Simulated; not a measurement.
# B4Ir4Ca2, r2SCAN: a self-consistent calculation at fixed positions

Program: an electronic-structure code (development build), plane waves with its own PAW datasets. The cell is strained, with displaced atoms. It was generated, and needn't be a real material.

## Input

Lengths are in Å, energies in eV and positions fractional. Keys for the starting density, mixing and convergence are left out.

```yaml
crystal:
  lattice:
    - [-0.102042, 4.642949, 2.889554]
    - [0.106546, -4.700056, 2.979505]
    - [5.384356, -0.092302, -2.930419]
  atoms:
    - { symbol: B, position: [0.316621, 0.674277, 0.00077] }
    - { symbol: B, position: [0.688247, 0.324488, 0.003404] }
    - { symbol: B, position: [0.428083, 0.568401, 0.501711] }
    - { symbol: B, position: [0.073158, 0.939598, 0.503403] }
    - { symbol: Ir, position: [0.370998, 0.370651, 0.741575] }
    - { symbol: Ir, position: [0.618865, 0.618815, 0.250933] }
    - { symbol: Ir, position: [0.38938, 0.874441, 0.757748] }
    - { symbol: Ir, position: [0.124515, 0.616532, 0.23915] }
    - { symbol: Ca, position: [0.998849, 0.997625, 0.99782] }
    - { symbol: Ca, position: [0.735613, 0.242585, 0.49815] }
kpoints:
  mp_grid: { grid: [4, 4, 4], shift: [0.5, 0.5, 0.0] }
magnetization:
  spin_polarized: false
scf:
  occupations: { method: fermi_dirac }
  lower_state_search: "off"
hamiltonian:
  pseudopotentials: { kind: paw }
  xc: r2scan
basis:
  ecutwfc: 500
```

## Result

- Free energy: -52071.9573 eV per cell, -5207.1957 eV per atom (its zero depends on the PAW datasets)
- Energy extrapolated to zero smearing: -52071.9250 eV per cell
- Valence electrons: 100
- k-points at the start of the run: 32
- Spin: not polarised

Electrons near each atom are the smooth valence density's integral over a sphere (radii in Å: B 1.15, Ir 1.40, Ca 1.40). The spheres may overlap, only waves up to 11 Å⁻¹ are summed, and the values aren't ionic charges.

| Atom | Electrons |
|---|---|
| B 1 | 3.23 |
| B 2 | 3.17 |
| B 3 | 3.23 |
| B 4 | 3.03 |
| Ir 5 | 16.47 |
| Ir 6 | 16.46 |
| Ir 7 | 16.40 |
| Ir 8 | 16.51 |
| Ca 9 | 8.46 |
| Ca 10 | 8.45 |

Long-wave Fourier components of the smooth valence density, as the integral over the cell of the density times exp(-iG·r), in electrons:

| h k l | d, Å | Re | Im |
|---|---|---|---|
| 0 0 1 | 5.383 | 0.83 | 0.03 |
| 1 -1 0 | 4.667 | 0.13 | 1.65 |
| 0 1 0 | 4.587 | -13.7 | 12.2 |
| 1 0 -1 | 4.518 | -10.9 | 12.9 |
| 0 1 -1 | 4.501 | -12.5 | -12.6 |
| 1 0 0 | 4.441 | -14.6 | -12.8 |
| 1 -1 -1 | 3.607 | 6.57 | 0.10 |
| 1 -1 1 | 3.451 | 5.49 | 0.55 |
| 0 1 1 | 2.953 | 17.6 | 20.5 |
| 1 1 -1 | 2.934 | 0.02 | 0.72 |
| 1 0 -2 | 2.932 | 19.7 | 18.7 |
| 0 1 -2 | 2.884 | 18.9 | -19.5 |
| 1 0 1 | 2.869 | 18.3 | -18.2 |
| 1 -2 0 | 2.710 | -4.05 | 5.63 |

This state isn't known to be the ground state.
